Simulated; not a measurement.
# KIn3Ga2SeS7, PBE: a self-consistent calculation at fixed positions

Program: an electronic-structure code (development build), plane waves with its own PAW datasets. The cell is a crystal's, with a point defect. It was generated, and needn't be a real material.

## Input

Lengths are in Å, energies in eV and positions fractional. Keys for the starting density, mixing and convergence are left out.

```yaml
crystal:
  lattice:
    - [3.973157, 6.868684, -0.003228]
    - [-3.97401, 6.869176, -0.018463]
    - [0.012269, -0.010085, 6.385083]
  atoms:
    - { symbol: K, position: [0.97809, 0.0133, 0.476242] }
    - { symbol: In, position: [0.485503, 0.458993, 0.966851] }
    - { symbol: In, position: [0.990671, 0.506694, 0.026415] }
    - { symbol: In, position: [0.523963, 0.014862, 0.990555] }
    - { symbol: Ga, position: [0.663043, 0.660085, 0.599572] }
    - { symbol: Ga, position: [0.327307, 0.305449, 0.415922] }
    - { symbol: Se, position: [0.683444, 0.678358, 0.177393] }
    - { symbol: S, position: [0.328527, 0.344468, 0.772567] }
    - { symbol: S, position: [0.800307, 0.36041, 0.778025] }
    - { symbol: S, position: [0.841578, 0.828492, 0.749131] }
    - { symbol: S, position: [0.31949, 0.815739, 0.752251] }
    - { symbol: S, position: [0.191006, 0.643918, 0.242079] }
    - { symbol: S, position: [0.632939, 0.16456, 0.240265] }
    - { symbol: S, position: [0.193031, 0.155239, 0.177327] }
kpoints:
  mp_grid: { grid: [3, 3, 3], shift: [0.5, 0.5, 0.5] }
magnetization:
  spin_polarized: false
scf:
  occupations: { method: fermi_dirac }
  lower_state_search: "off"
hamiltonian:
  pseudopotentials: { kind: paw }
  xc: pbe
basis:
  ecutwfc: 420
```

## Result

- Free energy: -37687.1939 eV per cell, -2691.9424 eV per atom (its zero depends on the PAW datasets)
- Energy extrapolated to zero smearing: -37687.1937 eV per cell
- Valence electrons: 132
- k-points at the start of the run: 14
- Spin: not polarised

Electrons near each atom are the smooth valence density's integral over a sphere (radii in Å: K 1.40, In 1.40, Ga 1.40, Se 1.40, S 1.32). The spheres may overlap, only waves up to 11 Å⁻¹ are summed, and the values aren't ionic charges.

| Atom | Electrons |
|---|---|
| K 1 | 7.93 |
| In 2 | 11.54 |
| In 3 | 11.48 |
| In 4 | 11.48 |
| Ga 5 | 11.79 |
| Ga 6 | 11.95 |
| Se 7 | 15.19 |
| S 8 | 5.51 |
| S 9 | 5.31 |
| S 10 | 5.21 |
| S 11 | 5.15 |
| S 12 | 5.21 |
| S 13 | 5.41 |
| S 14 | 5.28 |

Long-wave Fourier components of the smooth valence density, as its integral over the cell times exp(-iG·r), in electrons:

| h k l | d, Å | Re | Im |
|---|---|---|---|
| 0 1 0 | 6.879 | -19.3 | 4.59 |
| 1 0 0 | 6.879 | -21.1 | 9.67 |
| 1 1 0 | 6.869 | -24.1 | -0.23 |
| 0 0 1 | 6.385 | 16.8 | -6.64 |
| 0 1 -1 | 4.691 | -6.95 | 1.55 |
| 1 1 -1 | 4.684 | -15.3 | -10.2 |
| 1 0 1 | 4.684 | -12.8 | 3.41 |
| 1 0 -1 | 4.676 | -6.10 | 6.08 |
| 1 1 1 | 4.669 | -7.78 | 10.9 |
| 0 1 1 | 4.668 | -14.1 | 1.53 |
| 1 -1 0 | 3.974 | 26.4 | -4.31 |
| 1 2 0 | 3.968 | 27.0 | 0.82 |
| 2 1 0 | 3.967 | 26.0 | -8.24 |
| 0 2 0 | 3.440 | 1.19 | -8.66 |

This state isn't known to be the ground state.
